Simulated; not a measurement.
# Ta8F24, a composed functional: a self-consistent calculation at fixed positions

Program: an electronic-structure code (development build), plane waves with its own PAW datasets. The cell is disordered. It was generated, and needn't be a real material.

## Input

Lengths are in Å, energies in eV and positions fractional. Keys for the starting density, mixing and convergence are left out.

```yaml
crystal:
  lattice:
    - [7.119916, -1.408518, -0.738006]
    - [4.314623, 6.37245, 1.042645]
    - [0.106265, 0.235888, 10.594773]
  atoms:
    - { symbol: Ta, position: [0.325347, 0.375457, 0.716433] }
    - { symbol: Ta, position: [0.936251, 0.32429, 0.888263] }
    - { symbol: Ta, position: [0.616765, 0.997341, 0.57118] }
    - { symbol: Ta, position: [0.084524, 0.062171, 0.632834] }
    - { symbol: Ta, position: [0.068616, 0.454689, 0.386375] }
    - { symbol: Ta, position: [0.397913, 0.132415, 0.120322] }
    - { symbol: Ta, position: [0.447689, 0.692553, 0.892064] }
    - { symbol: Ta, position: [0.933009, 0.091311, 0.273588] }
    - { symbol: F, position: [0.040853, 0.726143, 0.871896] }
    - { symbol: F, position: [0.582283, 0.389198, 0.138834] }
    - { symbol: F, position: [0.385463, 0.813259, 0.411566] }
    - { symbol: F, position: [0.683169, 0.614916, 0.564105] }
    - { symbol: F, position: [0.756146, 0.357458, 0.469675] }
    - { symbol: F, position: [0.285736, 0.533349, 0.197276] }
    - { symbol: F, position: [0.757257, 0.52551, 0.105784] }
    - { symbol: F, position: [0.655009, 0.513939, 0.294302] }
    - { symbol: F, position: [0.814719, 0.706851, 0.979141] }
    - { symbol: F, position: [0.711039, 0.361118, 0.648557] }
    - { symbol: F, position: [0.214803, 0.523741, 0.01667] }
    - { symbol: F, position: [0.415422, 0.751849, 0.600787] }
    - { symbol: F, position: [0.208836, 0.898168, 0.051162] }
    - { symbol: F, position: [0.686719, 0.896447, 0.333168] }
    - { symbol: F, position: [0.553912, 0.006007, 0.862971] }
    - { symbol: F, position: [0.782945, 0.714407, 0.793672] }
    - { symbol: F, position: [0.305203, 0.087272, 0.368271] }
    - { symbol: F, position: [0.693683, 0.765568, 0.162807] }
    - { symbol: F, position: [0.256235, 0.779999, 0.234812] }
    - { symbol: F, position: [0.590711, 0.296186, 0.957527] }
    - { symbol: F, position: [0.880552, 0.996444, 0.852976] }
    - { symbol: F, position: [0.99037, 0.71237, 0.68964] }
    - { symbol: F, position: [0.944789, 0.796381, 0.467059] }
    - { symbol: F, position: [0.969929, 0.713892, 0.13703] }
kpoints:
  mp_grid: { grid: [3, 3, 2], shift: [0.5, 0.0, 0.0] }
magnetization:
  spin_polarized: false
scf:
  occupations: { method: fermi_dirac, width: 0.0101 }
  lower_state_search: "off"
hamiltonian:
  pseudopotentials: { kind: paw }
  xc: { exchange: r2scan, correlation: pbe }
basis:
  ecutwfc: 500
```

## Result

- Free energy: -98884.0240 eV per cell, -3090.1257 eV per atom (its zero depends on the PAW datasets)
- Energy extrapolated to zero smearing: -98884.0157 eV per cell
- Valence electrons: 272
- k-points at the start of the run: 10
- Spin: not polarised

Electrons near each atom are the smooth valence density's integral over a sphere (radii in Å: Ta 1.40, F 0.96). The spheres may overlap, only waves up to 11 Å⁻¹ are summed, and the values aren't ionic charges.

| Atom | Electrons |
|---|---|
| Ta 1 | 10.29 |
| Ta 2 | 10.24 |
| Ta 3 | 10.18 |
| Ta 4 | 10.30 |
| Ta 5 | 10.19 |
| Ta 6 | 10.16 |
| Ta 7 | 10.18 |
| Ta 8 | 10.23 |
| F 9 | 6.51 |
| F 10 | 6.58 |
| F 11 | 6.51 |
| F 12 | 6.55 |
| F 13 | 6.54 |
| F 14 | 6.51 |
| F 15 | 6.54 |
| F 16 | 6.48 |
| F 17 | 6.49 |
| F 18 | 6.57 |
| F 19 | 6.54 |
| F 20 | 6.54 |
| F 21 | 6.56 |
| F 22 | 6.58 |
| F 23 | 6.58 |
| F 24 | 6.57 |
| F 25 | 6.61 |
| F 26 | 6.53 |
| F 27 | 6.49 |
| F 28 | 6.62 |
| F 29 | 6.55 |
| F 30 | 6.60 |
| F 31 | 6.62 |
| F 32 | 6.48 |

Long-wave Fourier components of the smooth valence density, as its integral over the cell times exp(-iG·r), in electrons:

| h k l | d, Å | Re | Im |
|---|---|---|---|
| 0 0 1 | 10.316 | 10.0 | -3.99 |
| 0 1 0 | 7.055 | -7.68 | 29.1 |
| 1 0 0 | 6.681 | 0.28 | 18.6 |
| 0 1 1 | 6.490 | -13.3 | 7.06 |
| 1 1 0 | 6.218 | -3.45 | -2.75 |
| 1 0 -1 | 6.094 | 5.85 | -8.35 |
| 1 1 1 | 5.393 | -6.25 | 16.5 |
| 0 1 -1 | 5.327 | -16.4 | 2.37 |
| 1 1 -1 | 5.261 | 10.3 | 18.0 |
| 1 0 1 | 5.221 | -10.4 | 0.89 |
| 0 0 2 | 5.158 | -1.97 | -2.55 |
| 0 1 2 | 4.653 | -3.22 | 9.82 |
| 1 0 -2 | 4.462 | -0.74 | -9.14 |
| 1 -1 -1 | 4.156 | 9.14 | -17.5 |

This state isn't known to be the ground state.
